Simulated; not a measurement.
# Gd3NIn, PBE: a self-consistent calculation at fixed positions

Program: an electronic-structure code (development build), plane waves with its own PAW datasets. The cell is a known structure type with other elements put in, then strained and with its atoms displaced. It was generated, and needn't be a real material.

## Input

Lengths are in Å, energies in eV and positions fractional. Keys for the starting density, mixing and convergence are left out.

```yaml
crystal:
  lattice:
    - [4.802162, 0.037451, 0.021557]
    - [0.037451, 4.81918, -0.025138]
    - [0.021557, -0.025138, 4.810099]
  atoms:
    - { symbol: Gd, position: [0.484843, 0.500396, 0.992362] }
    - { symbol: Gd, position: [0.991229, 0.506456, 0.48257] }
    - { symbol: Gd, position: [0.494143, 0.000979, 0.492306] }
    - { symbol: "N", position: [0.518218, 0.516998, 0.501147] }
    - { symbol: In, position: [0.009359, 0.992942, 0.021701] }
kpoints:
  mp_grid: { grid: [4, 4, 4], shift: [0.0, 0.0, 0.0] }
magnetization:
  spin_polarized: false
scf:
  occupations: { method: fermi_dirac }
  lower_state_search: "off"
hamiltonian:
  pseudopotentials: { kind: paw }
  xc: pbe
basis:
  ecutwfc: 420
```

## Result

- Free energy: -33961.9771 eV per cell, -6792.3954 eV per atom (its zero depends on the PAW datasets)
- Energy extrapolated to zero smearing: -33960.8393 eV per cell
- Valence electrons: 72
- k-points at the start of the run: 36
- Spin: not polarised

Electrons near each atom are the smooth valence density's integral over a sphere (radii in Å: Gd 1.40, N 1.02, In 1.40). The spheres may overlap, only waves up to 11 Å⁻¹ are summed, and the values aren't ionic charges.

| Atom | Electrons |
|---|---|
| Gd 1 | 15.97 |
| Gd 2 | 15.99 |
| Gd 3 | 15.97 |
| N 4 | 4.87 |
| In 5 | 11.58 |

Long-wave Fourier components of the smooth valence density, as its integral over the cell times exp(-iG·r), in electrons:

| h k l | d, Å | Re | Im |
|---|---|---|---|
| 0 1 0 | 4.819 | -8.19 | 1.47 |
| 0 0 1 | 4.810 | -8.22 | -2.94 |
| 1 0 0 | 4.802 | -8.14 | -1.18 |
| 1 1 0 | 3.428 | 0.49 | -0.43 |
| 0 1 -1 | 3.422 | 0.37 | 0.62 |
| 1 0 1 | 3.414 | 0.67 | -4.70 |
| 0 1 1 | 3.386 | 0.56 | -1.43 |
| 1 0 -1 | 3.383 | 0.60 | 0.18 |
| 1 -1 0 | 3.375 | 0.58 | -1.37 |
| 1 1 -1 | 2.793 | 33.4 | 0.89 |
| 1 1 1 | 2.790 | 33.2 | 3.08 |
| 1 -1 1 | 2.781 | 32.7 | 2.72 |
| 1 -1 -1 | 2.745 | 32.8 | 0.53 |
| 0 2 0 | 2.409 | 34.1 | -0.91 |

This state isn't known to be the ground state.
